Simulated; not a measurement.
# Pd, revPBE0: a self-consistent calculation at fixed positions

Program: an electronic-structure code (development build), plane waves with its own PAW datasets. The system is an isolated atom, molecule or cluster in a periodic box.

## Input

Lengths are in Å, energies in eV and positions fractional. Keys for the starting density, mixing and convergence are left out.

```yaml
crystal:
  lattice:
    - [8.430557, 0.0, 0.0]
    - [0.0, 8.505426, 0.0]
    - [0.0, 0.0, 8.003077]
  atoms:
    - { symbol: Pd, position: [0.5, 0.5, 0.5], spin: 2.0 }
kpoints:
  mp_grid: { grid: [1, 1, 1], shift: [0, 0, 0] }
magnetization:
  spin_polarized: true
scf:
  occupations: { method: fermi_dirac }
hamiltonian:
  pseudopotentials: { kind: paw }
  xc: revpbe0
basis:
  ecutwfc: 420
```

## Result

- Free energy: -6976.2152 eV per cell, -6976.2152 eV per atom (its zero depends on the PAW datasets)
- Energy extrapolated to zero smearing: -6976.2152 eV per cell
- Valence electrons: 18
- k-points at the start of the run: 1
- Spin: collinear, with every site's spin moment under 0.01 μB

Electrons near each atom are the smooth valence density's integral over a sphere (radii in Å: Pd 1.40). The spheres may overlap, only waves up to 11 Å⁻¹ are summed, and the values aren't ionic charges.

| Atom | Electrons |
|---|---|
| Pd 1 | 17.06 |

Long-wave Fourier components of the smooth valence density, as its integral over the cell times exp(-iG·r), in electrons:

| h k l | d, Å | Re | Im |
|---|---|---|---|
| 0 1 0 | 8.505 | -17.0 | 0.00 |
| 1 0 0 | 8.431 | -17.0 | 0.00 |
| 0 0 1 | 8.003 | -16.9 | 0.00 |
| 1 1 0 | 5.988 | 16.1 | 0.00 |
| 1 -1 0 | 5.988 | 16.1 | 0.00 |
| 0 1 1 | 5.829 | 16.0 | 0.00 |
| 0 1 -1 | 5.829 | 16.0 | 0.00 |
| 1 0 1 | 5.804 | 16.0 | 0.00 |
| 1 0 -1 | 5.804 | 16.0 | 0.00 |
| 1 1 1 | 4.794 | -15.1 | 0.00 |
| 1 1 -1 | 4.794 | -15.1 | 0.00 |
| 1 -1 1 | 4.794 | -15.1 | 0.00 |
| 1 -1 -1 | 4.794 | -15.1 | 0.00 |
| 0 2 0 | 4.253 | 14.5 | 0.00 |

This state isn't known to be the ground state.
